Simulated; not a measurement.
# Bi2Au4, a composed functional: a self-consistent calculation at fixed positions

Program: an electronic-structure code (development build), plane waves with its own PAW datasets. The cell is strained, with displaced atoms. It was generated, and needn't be a real material.

## Input

Lengths are in Å, energies in eV and positions fractional. Keys for the starting density, mixing and convergence are left out.

```yaml
crystal:
  lattice:
    - [0.024074, 4.099669, 3.99887]
    - [3.961958, -0.050208, 4.073152]
    - [3.930823, 4.142816, -0.019073]
  atoms:
    - { symbol: Bi, position: [0.927318, 0.928399, 0.034849] }
    - { symbol: Bi, position: [0.277694, 0.259997, 0.252168] }
    - { symbol: Au, position: [0.581247, 0.620535, 0.581183] }
    - { symbol: Au, position: [0.175712, 0.621802, 0.60316] }
    - { symbol: Au, position: [0.595194, 0.6066, 0.090261] }
    - { symbol: Au, position: [0.6433, 0.080295, 0.664132] }
kpoints:
  mp_grid: { grid: [4, 4, 4], shift: [0.0, 0.0, 0.5] }
magnetization:
  spin_polarized: false
scf:
  occupations: { method: methfessel_paxton, width: 0.0403 }
  lower_state_search: "off"
hamiltonian:
  pseudopotentials: { kind: paw }
  xc: { exchange: r2scan, correlation: pbesol }
basis:
  ecutwfc: 500
```

## Result

- Free energy: -77559.2907 eV per cell, -12926.5485 eV per atom (its zero depends on the PAW datasets)
- Energy extrapolated to zero smearing: -77559.2906 eV per cell
- Valence electrons: 106
- k-points at the start of the run: 32
- Spin: not polarised

Electrons near each atom are the smooth valence density's integral over a sphere (radii in Å: Bi 1.40, Au 1.40). The spheres may overlap, only waves up to 11 Å⁻¹ are summed, and the values aren't ionic charges.

| Atom | Electrons |
|---|---|
| Bi 1 | 12.79 |
| Bi 2 | 12.76 |
| Au 3 | 18.17 |
| Au 4 | 18.16 |
| Au 5 | 17.94 |
| Au 6 | 17.88 |

Long-wave Fourier components of the smooth valence density, as its integral over the cell times exp(-iG·r), in electrons:

| h k l | d, Å | Re | Im |
|---|---|---|---|
| 0 1 0 | 4.723 | -11.6 | 17.2 |
| 0 0 1 | 4.673 | -9.92 | 8.23 |
| 1 1 1 | 4.649 | -13.7 | -0.99 |
| 1 0 0 | 4.610 | -20.7 | 8.42 |
| 1 0 1 | 4.146 | -0.77 | 6.01 |
| 1 1 0 | 4.045 | 6.86 | 10.9 |
| 0 1 1 | 3.934 | 1.08 | 3.07 |
| 0 1 -1 | 2.929 | 14.8 | -4.45 |
| 2 1 1 | 2.862 | 12.0 | 5.59 |
| 1 -1 0 | 2.856 | 16.0 | 10.9 |
| 1 1 2 | 2.852 | 20.0 | -18.5 |
| 1 2 1 | 2.840 | 10.0 | 0.91 |
| 1 0 -1 | 2.801 | 13.9 | 10.0 |
| 1 -1 1 | 2.502 | 11.2 | -27.5 |

This state isn't known to be the ground state.
